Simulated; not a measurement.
# Ni3In3Yb3, r2SCAN: a self-consistent calculation at fixed positions

Program: an electronic-structure code (development build), plane waves with its own PAW datasets. The cell is a known structure type with other elements put in, at an estimated volume. It was generated, and needn't be a real material.

## Input

Lengths are in Å, energies in eV and positions fractional. Keys for the starting density, mixing and convergence are left out.

```yaml
crystal:
  lattice:
    - [7.18856534, 0.0, 0.0]
    - [-3.59428317, 6.2254818, 0.0]
    - [0.0, 0.0, 3.77356599]
  atoms:
    - { symbol: Ni, position: [0.3333, 0.6667, 0.0], spin: 2.0 }
    - { symbol: Ni, position: [0.6667, 0.3333, 0.0], spin: -2.0 }
    - { symbol: Ni, position: [0.0, 0.0, 0.5], spin: 2.0 }
    - { symbol: In, position: [0.245, 0.0, 0.0], spin: 0.0 }
    - { symbol: In, position: [0.755, 0.755, 0.0], spin: 0.0 }
    - { symbol: In, position: [0.0, 0.245, 0.0], spin: 0.0 }
    - { symbol: Yb, position: [0.585, 0.0, 0.5], spin: -1.0 }
    - { symbol: Yb, position: [0.415, 0.415, 0.5], spin: 1.0 }
    - { symbol: Yb, position: [0.0, 0.585, 0.5], spin: -1.0 }
kpoints:
  mp_grid: { grid: [3, 3, 5], shift: [0.0, 0.0, 0.5] }
magnetization:
  spin_polarized: true
scf:
  occupations: { method: fermi_dirac, width: 0.0292 }
hamiltonian:
  pseudopotentials: { kind: paw }
  xc: r2scan
basis:
  ecutwfc: 500
```

## Result

- Free energy: -75792.5287 eV per cell, -8421.3921 eV per atom (its zero depends on the PAW datasets)
- Energy extrapolated to zero smearing: -75792.5135 eV per cell
- Valence electrons: 165
- k-points at the start of the run: 15
- Spin: collinear, with every site's spin moment under 0.01 μB

Electrons near each atom are the smooth valence density's integral over a sphere (radii in Å: Ni 1.38, In 1.40, Yb 1.40). The spheres may overlap, only waves up to 11 Å⁻¹ are summed, and the values aren't ionic charges.

| Atom | Electrons |
|---|---|
| Ni 1 | 17.64 |
| Ni 2 | 17.64 |
| Ni 3 | 17.88 |
| In 4 | 11.72 |
| In 5 | 11.72 |
| In 6 | 11.72 |
| Yb 7 | 22.14 |
| Yb 8 | 22.14 |
| Yb 9 | 22.14 |

Long-wave Fourier components of the smooth valence density, as its integral over the cell times exp(-iG·r), in electrons:

| h k l | d, Å | Re | Im |
|---|---|---|---|
| 0 1 0 | 6.226 | -3.62 | 0.00 |
| 1 -1 0 | 6.226 | -3.64 | 0.00 |
| 1 0 0 | 6.226 | -3.62 | 0.00 |
| 0 0 1 | 3.774 | -13.3 | 0.00 |
| 1 -2 0 | 3.594 | 13.7 | 17.3 |
| 1 1 0 | 3.594 | 13.7 | 17.3 |
| 2 -1 0 | 3.594 | 13.7 | -17.3 |
| 0 1 1 | 3.227 | -7.44 | 0.00 |
| 0 1 -1 | 3.227 | -7.44 | 0.00 |
| 1 -1 1 | 3.227 | -7.46 | 0.00 |
| 1 -1 -1 | 3.227 | -7.46 | 0.00 |
| 1 0 1 | 3.227 | -7.44 | 0.00 |
| 1 0 -1 | 3.227 | -7.44 | 0.00 |
| 0 2 0 | 3.113 | 25.2 | 0.00 |

This state isn't known to be the ground state.
